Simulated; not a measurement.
# F6LiCeRb2, PBE: a self-consistent calculation at fixed positions

Program: an electronic-structure code (development build), plane waves with its own PAW datasets. The cell is a known structure type with other elements put in, at an estimated volume. It was generated, and needn't be a real material.

## Input

Lengths are in Å, energies in eV and positions fractional. Keys for the starting density, mixing and convergence are left out.

```yaml
crystal:
  lattice:
    - [0.0, 4.40455356, 4.40455356]
    - [4.40455356, 0.0, 4.40455356]
    - [4.40455356, 4.40455356, 0.0]
  atoms:
    - { symbol: F, position: [0.756, 0.244, 0.244] }
    - { symbol: F, position: [0.244, 0.756, 0.244] }
    - { symbol: F, position: [0.244, 0.756, 0.756] }
    - { symbol: F, position: [0.756, 0.244, 0.756] }
    - { symbol: F, position: [0.244, 0.244, 0.756] }
    - { symbol: F, position: [0.756, 0.756, 0.244] }
    - { symbol: Li, position: [0.5, 0.5, 0.5] }
    - { symbol: Ce, position: [0.0, 0.0, 0.0] }
    - { symbol: Rb, position: [0.25, 0.25, 0.25] }
    - { symbol: Rb, position: [0.75, 0.75, 0.75] }
kpoints:
  mp_grid: { grid: [4, 4, 4], shift: [0.0, 0.0, 0.0] }
magnetization:
  spin_polarized: true
scf:
  occupations: { method: fermi_dirac }
hamiltonian:
  pseudopotentials: { kind: paw }
  xc: pbe
basis:
  ecutwfc: 420
```

## Result

- Free energy: -18179.9838 eV per cell, -1817.9984 eV per atom (its zero depends on the PAW datasets)
- Energy extrapolated to zero smearing: -18179.9650 eV per cell
- Valence electrons: 75
- k-points at the start of the run: 8
- Spin: collinear
- Total spin moment of the cell: about 1.0 μB

Electrons near each atom are the smooth valence density's integral over a sphere (radii in Å: F 0.96, Li 1.40, Ce 1.40, Rb 1.40). The spheres may overlap, only waves up to 11 Å⁻¹ are summed, and the values aren't ionic charges. The spin moments are the program's own, from other spheres that don't overlap.

| Atom | Electrons | Spin moment, μB |
|---|---|---|
| F 1 | 6.73 | 0.00 |
| F 2 | 6.73 | 0.00 |
| F 3 | 6.73 | 0.00 |
| F 4 | 6.73 | 0.00 |
| F 5 | 6.73 | 0.00 |
| F 6 | 6.73 | 0.00 |
| Li 7 | 2.58 | 0.00 |
| Ce 8 | 9.87 | 0.85 |
| Rb 9 | 7.46 | 0.00 |
| Rb 10 | 7.46 | 0.00 |

Long-wave Fourier components of the smooth valence density, as its integral over the cell times exp(-iG·r), in electrons:

| h k l | d, Å | Re | Im |
|---|---|---|---|
| 0 0 1 | 5.086 | 7.42 | 0.00 |
| 0 1 0 | 5.086 | 7.42 | 0.00 |
| 1 0 0 | 5.086 | 7.42 | 0.00 |
| 1 1 1 | 5.086 | 7.42 | 0.00 |
| 0 1 1 | 4.405 | 10.4 | 0.00 |
| 1 0 1 | 4.405 | 10.4 | 0.00 |
| 1 1 0 | 4.405 | 10.4 | 0.00 |
| 0 1 -1 | 3.115 | 4.39 | 0.00 |
| 1 0 -1 | 3.115 | 4.39 | 0.00 |
| 1 1 2 | 3.115 | 4.39 | 0.00 |
| 1 2 1 | 3.115 | 4.39 | 0.00 |
| 1 -1 0 | 3.115 | 4.39 | 0.00 |
| 2 1 1 | 3.115 | 4.39 | 0.00 |
| 0 1 2 | 2.656 | 1.72 | 0.00 |

This state isn't known to be the ground state. An open f shell has many self-consistent states, and a run often ends in a higher one.
